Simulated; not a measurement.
# Hf2Zn4, a composed functional: a self-consistent calculation at fixed positions

Program: an electronic-structure code (development build), plane waves with its own PAW datasets. The cell is strained, with displaced atoms. It was generated, and needn't be a real material.

## Input

Lengths are in Å, energies in eV and positions fractional. Keys for the starting density, mixing and convergence are left out.

```yaml
crystal:
  lattice:
    - [0.004347, 3.681188, 3.668432]
    - [3.668706, 0.0197, 3.65308]
    - [3.710786, 3.707916, -0.02238]
  atoms:
    - { symbol: Hf, position: [0.004108, 0.989463, 0.999336] }
    - { symbol: Hf, position: [0.252711, 0.254676, 0.259067] }
    - { symbol: Zn, position: [0.615962, 0.643845, 0.626629] }
    - { symbol: Zn, position: [0.142715, 0.611332, 0.623267] }
    - { symbol: Zn, position: [0.620432, 0.62925, 0.128223] }
    - { symbol: Zn, position: [0.630588, 0.121653, 0.62079] }
kpoints:
  mp_grid: { grid: [3, 3, 3], shift: [0, 0, 0] }
magnetization:
  spin_polarized: false
scf:
  occupations: { method: cold, width: 0.1719 }
hamiltonian:
  pseudopotentials: { kind: paw }
  xc:
    exchange: pbe
    correlation: pbe
    exx: { coeff: 0.266, omega: 0.307 }
basis:
  ecutwfc: 420
```

## Result

The hybrid ran on the mesh above. Its free energy and density were then corrected to a 4×4×4 mesh, by adding the change that a PBE run showed between the two meshes.

- Free energy: -44720.0196 eV per cell, -7453.3366 eV per atom (its zero depends on the PAW datasets)
- Valence electrons: 100
- k-points at the start of the run: 14
- Spin: not polarised

Electrons near each atom are the smooth valence density's integral over a sphere (radii in Å: Hf 1.40, Zn 1.40). The spheres may overlap, only waves up to 11 Å⁻¹ are summed, and the values aren't ionic charges.

| Atom | Electrons |
|---|---|
| Hf 1 | 23.86 |
| Hf 2 | 23.87 |
| Zn 3 | 11.54 |
| Zn 4 | 11.53 |
| Zn 5 | 11.53 |
| Zn 6 | 11.53 |

Long-wave Fourier components of the smooth valence density, as its integral over the cell times exp(-iG·r), in electrons:

| h k l | d, Å | Re | Im |
|---|---|---|---|
| 0 0 1 | 4.286 | 5.31 | -7.05 |
| 1 1 1 | 4.251 | 9.30 | 7.27 |
| 1 0 0 | 4.245 | 5.29 | -8.46 |
| 0 1 0 | 4.221 | 6.77 | -4.92 |
| 0 1 1 | 3.687 | -0.28 | 3.19 |
| 1 0 1 | 3.684 | 1.28 | 0.99 |
| 1 1 0 | 3.672 | -0.19 | 1.71 |
| 1 1 2 | 2.623 | 31.1 | -0.52 |
| 1 0 -1 | 2.615 | 31.2 | 0.77 |
| 0 1 -1 | 2.603 | 31.0 | 1.24 |
| 2 1 1 | 2.599 | 31.0 | -0.59 |
| 1 -1 0 | 2.590 | 30.9 | 2.51 |
| 1 2 1 | 2.589 | 30.9 | 1.08 |
| 0 1 2 | 2.237 | 26.2 | 23.5 |

This state isn't known to be the ground state.
